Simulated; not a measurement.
# Lu2K2S4, PBE: a self-consistent calculation at fixed positions

Program: an electronic-structure code (development build), plane waves with its own PAW datasets. The cell is strained, with displaced atoms. It was generated, and needn't be a real material.

## Input

Lengths are in Å, energies in eV and positions fractional. Keys for the starting density, mixing and convergence are left out.

```yaml
crystal:
  lattice:
    - [5.87345, 3.38899, 0.002668]
    - [-1.957628, 3.388664, -0.001487]
    - [1.961652, 1.128707, 7.225275]
  atoms:
    - { symbol: Lu, position: [0.992241, 0.488896, 0.51668] }
    - { symbol: Lu, position: [0.528718, 0.975649, 0.480677] }
    - { symbol: K, position: [0.992709, 0.012335, 0.995584] }
    - { symbol: K, position: [0.496721, 0.476359, 0.001879] }
    - { symbol: S, position: [0.281761, 0.489709, 0.721766] }
    - { symbol: S, position: [0.781902, 0.010684, 0.703087] }
    - { symbol: S, position: [0.248074, 0.974831, 0.309784] }
    - { symbol: S, position: [0.717216, 0.525523, 0.315833] }
kpoints:
  mp_grid: { grid: [3, 5, 3], shift: [0.5, 0.0, 0.5] }
magnetization:
  spin_polarized: false
scf:
  occupations: { method: gaussian, width: 0.0335 }
  lower_state_search: "off"
hamiltonian:
  pseudopotentials: { kind: paw }
  xc: pbe
basis:
  ecutwfc: 420
```

## Result

- Free energy: -36162.5282 eV per cell, -4520.3160 eV per atom (its zero depends on the PAW datasets)
- Energy extrapolated to zero smearing: -36162.5282 eV per cell
- Valence electrons: 92
- k-points at the start of the run: 23
- Spin: not polarised

Electrons near each atom are the smooth valence density's integral over a sphere (radii in Å: Lu 1.40, K 1.40, S 1.32). The spheres may overlap, only waves up to 11 Å⁻¹ are summed, and the values aren't ionic charges.

| Atom | Electrons |
|---|---|
| Lu 1 | 22.87 |
| Lu 2 | 23.05 |
| K 3 | 7.88 |
| K 4 | 7.89 |
| S 5 | 5.36 |
| S 6 | 5.50 |
| S 7 | 5.42 |
| S 8 | 5.59 |

Long-wave Fourier components of the smooth valence density, as its integral over the cell times exp(-iG·r), in electrons:

| h k l | d, Å | Re | Im |
|---|---|---|---|
| 0 0 1 | 7.224 | -36.5 | 0.32 |
| 1 0 0 | 6.470 | -0.70 | 5.08 |
| 1 0 1 | 5.750 | 0.26 | 0.57 |
| 1 0 -1 | 4.231 | -0.41 | -10.5 |
| 0 1 0 | 3.913 | -0.11 | 0.96 |
| 1 0 2 | 3.654 | 0.88 | -3.65 |
| 0 0 2 | 3.612 | 37.2 | 2.63 |
| 0 1 -1 | 3.442 | -1.97 | 0.94 |
| 0 1 1 | 3.440 | 1.87 | -7.16 |
| 2 0 1 | 3.350 | -24.7 | 5.18 |
| 1 -1 0 | 3.349 | -22.3 | 6.43 |
| 1 1 0 | 3.348 | -23.2 | -1.00 |
| 1 -1 1 | 3.237 | 34.1 | -4.54 |
| 2 0 0 | 3.235 | 33.9 | -2.78 |

This state isn't known to be the ground state.
